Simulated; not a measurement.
# Cl2CH2, ωPBEh: a self-consistent calculation at fixed positions

Program: an electronic-structure code (development build), plane waves with its own PAW datasets. The cell is a known structure type with other elements put in, then strained and with its atoms displaced. It was generated, and needn't be a real material.

## Input

Lengths are in Å, energies in eV and positions fractional. Keys for the starting density, mixing and convergence are left out.

```yaml
crystal:
  lattice:
    - [-3.22806, 0.003163, 2.096671]
    - [3.230161, -0.003823, 2.099908]
    - [-0.005194, 5.794269, 2.097381]
  atoms:
    - { symbol: Cl, position: [0.121438, 0.115555, 0.26101] }
    - { symbol: Cl, position: [0.373908, 0.379362, 0.724586] }
    - { symbol: C, position: [0.003955, 0.989811, 0.002576] }
    - { symbol: H, position: [0.777309, 0.005702, 0.996932] }
    - { symbol: H, position: [0.969412, 0.747936, 0.00239] }
kpoints:
  mp_grid: { grid: [3, 3, 2], shift: [0, 0, 0] }
magnetization:
  spin_polarized: false
scf:
  occupations: { method: methfessel_paxton, width: 0.0622 }
hamiltonian:
  pseudopotentials: { kind: paw }
  xc: wpbeh
basis:
  ecutwfc: 420
```

## Result

The hybrid ran on the mesh above. Its free energy and density were then corrected to a 5×5×3 mesh, by adding the change that a PBE run showed between the two meshes.

- Free energy: -2443.7636 eV per cell, -488.7527 eV per atom (its zero depends on the PAW datasets)
- Valence electrons: 20
- k-points at the start of the run: 10
- Spin: not polarised

Electrons near each atom are the smooth valence density's integral over a sphere (radii in Å: Cl 1.28, C 1.06, H 0.66). The spheres may overlap, only waves up to 11 Å⁻¹ are summed, and the values aren't ionic charges.

| Atom | Electrons |
|---|---|
| Cl 1 | 6.28 |
| Cl 2 | 6.22 |
| C 3 | 4.61 |
| H 4 | 1.17 |
| H 5 | 1.19 |

Long-wave Fourier components of the smooth valence density, as its integral over the cell times exp(-iG·r), in electrons:

| h k l | d, Å | Re | Im |
|---|---|---|---|
| 0 0 1 | 5.795 | 3.73 | -0.09 |
| 0 1 0 | 3.370 | 3.28 | -4.53 |
| 0 1 1 | 3.367 | 3.53 | -4.39 |
| 1 0 1 | 3.367 | 3.61 | -4.27 |
| 1 0 0 | 3.365 | 3.41 | -4.80 |
| 1 -1 0 | 3.229 | 10.1 | -0.21 |
| 0 0 2 | 2.897 | -3.08 | -0.68 |
| 1 -1 1 | 2.823 | 1.50 | -0.22 |
| 1 -1 -1 | 2.818 | 1.98 | -0.10 |
| 0 1 -1 | 2.604 | 2.58 | 5.27 |
| 1 0 2 | 2.602 | 2.08 | 5.26 |
| 0 1 2 | 2.600 | 2.00 | 5.24 |
| 1 0 -1 | 2.600 | 2.70 | 5.07 |
| 1 -1 2 | 2.159 | -1.81 | -0.49 |

This state isn't known to be the ground state.
